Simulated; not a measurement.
# Tl2Au6Rb4, a composed functional: a self-consistent calculation at fixed positions

Program: an electronic-structure code (development build), plane waves with its own PAW datasets. The cell is strained, with displaced atoms. It was generated, and needn't be a real material.

## Input

Lengths are in Å, energies in eV and positions fractional. Keys for the starting density, mixing and convergence are left out.

```yaml
crystal:
  lattice:
    - [5.643035, -0.044595, 0.01154]
    - [-0.053119, 6.626696, 0.041289]
    - [0.018441, 0.055394, 8.896791]
  atoms:
    - { symbol: Tl, position: [0.248127, 0.491289, 0.569572] }
    - { symbol: Tl, position: [0.753136, 0.501051, 0.421139] }
    - { symbol: Au, position: [0.243722, 0.207032, 0.782592] }
    - { symbol: Au, position: [0.251475, 0.792338, 0.783144] }
    - { symbol: Au, position: [0.750783, 0.788397, 0.212995] }
    - { symbol: Au, position: [0.757903, 0.214374, 0.213595] }
    - { symbol: Au, position: [0.003582, 0.005066, 0.998166] }
    - { symbol: Au, position: [0.507709, 0.002463, 0.00235] }
    - { symbol: Rb, position: [0.249945, 0.00202, 0.376161] }
    - { symbol: Rb, position: [0.750248, 0.997427, 0.625942] }
    - { symbol: Rb, position: [0.252077, 0.497293, 0.134339] }
    - { symbol: Rb, position: [0.751409, 0.499639, 0.866251] }
kpoints:
  mp_grid: { grid: [3, 3, 2], shift: [0.0, 0.5, 0.5] }
magnetization:
  spin_polarized: false
scf:
  occupations: { method: fermi_dirac }
  lower_state_search: "off"
hamiltonian:
  pseudopotentials: { kind: paw }
  xc: { exchange: { rpbe: 0.62, slater: 0.38 }, correlation: lyp }
basis:
  ecutwfc: 420
```

## Result

- Free energy: -113455.9204 eV per cell, -9454.6600 eV per atom (its zero depends on the PAW datasets)
- Energy extrapolated to zero smearing: -113455.9000 eV per cell
- Valence electrons: 176
- k-points at the start of the run: 9
- Spin: not polarised

Electrons near each atom are the smooth valence density's integral over a sphere (radii in Å: Tl 1.40, Au 1.40, Rb 1.40). The spheres may overlap, only waves up to 11 Å⁻¹ are summed, and the values aren't ionic charges.

| Atom | Electrons |
|---|---|
| Tl 1 | 11.40 |
| Tl 2 | 11.43 |
| Au 3 | 17.93 |
| Au 4 | 17.88 |
| Au 5 | 17.92 |
| Au 6 | 17.91 |
| Au 7 | 17.90 |
| Au 8 | 17.88 |
| Rb 9 | 7.47 |
| Rb 10 | 7.47 |
| Rb 11 | 7.48 |
| Rb 12 | 7.47 |

Long-wave Fourier components of the smooth valence density, as its integral over the cell times exp(-iG·r), in electrons:

| h k l | d, Å | Re | Im |
|---|---|---|---|
| 0 0 1 | 8.896 | 29.3 | -0.44 |
| 0 1 0 | 6.626 | 28.5 | -1.51 |
| 1 0 0 | 5.643 | 1.73 | 0.41 |
| 0 1 1 | 5.346 | 36.0 | 1.40 |
| 0 1 -1 | 5.282 | 35.9 | -2.01 |
| 1 0 1 | 4.774 | 51.5 | 1.57 |
| 1 0 -1 | 4.756 | -51.4 | 1.36 |
| 0 0 2 | 4.448 | -14.6 | -0.76 |
| 1 -1 0 | 4.330 | 0.80 | 0.95 |
| 1 1 0 | 4.262 | -0.69 | -2.25 |
| 1 -1 -1 | 3.901 | -6.37 | 0.23 |
| 1 -1 1 | 3.886 | 5.90 | 1.05 |
| 1 1 1 | 3.861 | 7.09 | -0.23 |
| 1 1 -1 | 3.827 | -5.36 | -0.48 |

This state isn't known to be the ground state.
